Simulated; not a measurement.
# I6Ga2, PBE: a self-consistent calculation at fixed positions

Program: an electronic-structure code (development build), plane waves with its own PAW datasets. The cell is a known structure type with other elements put in, then strained and with its atoms displaced. It was generated, and needn't be a real material.

## Input

Lengths are in Å, energies in eV and positions fractional. Keys for the starting density, mixing and convergence are left out.

```yaml
crystal:
  lattice:
    - [7.111572, 0.059413, 0.050592]
    - [-3.504333, 6.101036, -0.161541]
    - [-3.486197, 1.85081, 7.367165]
  atoms:
    - { symbol: I, position: [0.397377, 0.218737, 0.265147] }
    - { symbol: I, position: [0.736886, 0.908716, 0.229874] }
    - { symbol: I, position: [0.085716, 0.592019, 0.25158] }
    - { symbol: I, position: [0.604324, 0.790704, 0.726981] }
    - { symbol: I, position: [0.235173, 0.078889, 0.73389] }
    - { symbol: I, position: [0.926025, 0.417532, 0.742934] }
    - { symbol: Ga, position: [0.061751, 0.968923, 0.148737] }
    - { symbol: Ga, position: [0.941142, 0.103419, 0.82968] }
kpoints:
  mp_grid: { grid: [3, 3, 3], shift: [0.0, 0.5, 0.0] }
magnetization:
  spin_polarized: false
scf:
  occupations: { method: fermi_dirac }
  lower_state_search: "off"
hamiltonian:
  pseudopotentials: { kind: paw }
  xc: pbe
basis:
  ecutwfc: 420
```

## Result

- Free energy: -52643.2935 eV per cell, -6580.4117 eV per atom (its zero depends on the PAW datasets)
- Energy extrapolated to zero smearing: -52643.2321 eV per cell
- Valence electrons: 128
- k-points at the start of the run: 14
- Spin: not polarised

Electrons near each atom are the smooth valence density's integral over a sphere (radii in Å: I 1.40, Ga 1.40). The spheres may overlap, only waves up to 11 Å⁻¹ are summed, and the values aren't ionic charges.

| Atom | Electrons |
|---|---|
| I 1 | 15.20 |
| I 2 | 15.11 |
| I 3 | 15.09 |
| I 4 | 15.12 |
| I 5 | 15.07 |
| I 6 | 15.35 |
| Ga 7 | 12.52 |
| Ga 8 | 12.75 |

Long-wave Fourier components of the smooth valence density, as its integral over the cell times exp(-iG·r), in electrons:

| h k l | d, Å | Re | Im |
|---|---|---|---|
| 0 0 1 | 7.432 | 8.79 | 0.81 |
| 0 1 0 | 5.975 | 27.2 | -3.15 |
| 1 0 0 | 5.955 | 23.9 | -1.02 |
| 1 -1 -1 | 5.836 | 24.5 | 4.80 |
| 1 0 -1 | 5.438 | 22.5 | -1.87 |
| 1 -1 0 | 5.434 | 13.2 | 4.60 |
| 0 1 1 | 5.271 | 20.3 | -0.73 |
| 0 1 -1 | 4.217 | 1.36 | -0.68 |
| 1 0 1 | 4.124 | 3.02 | 5.25 |
| 1 -1 -2 | 4.047 | 3.57 | 2.39 |
| 0 0 2 | 3.716 | -78.1 | -8.43 |
| 1 -1 1 | 3.662 | -7.34 | 0.86 |
| 1 0 -2 | 3.636 | -8.22 | 0.94 |
| 1 1 0 | 3.568 | -21.6 | -4.66 |

This state isn't known to be the ground state.
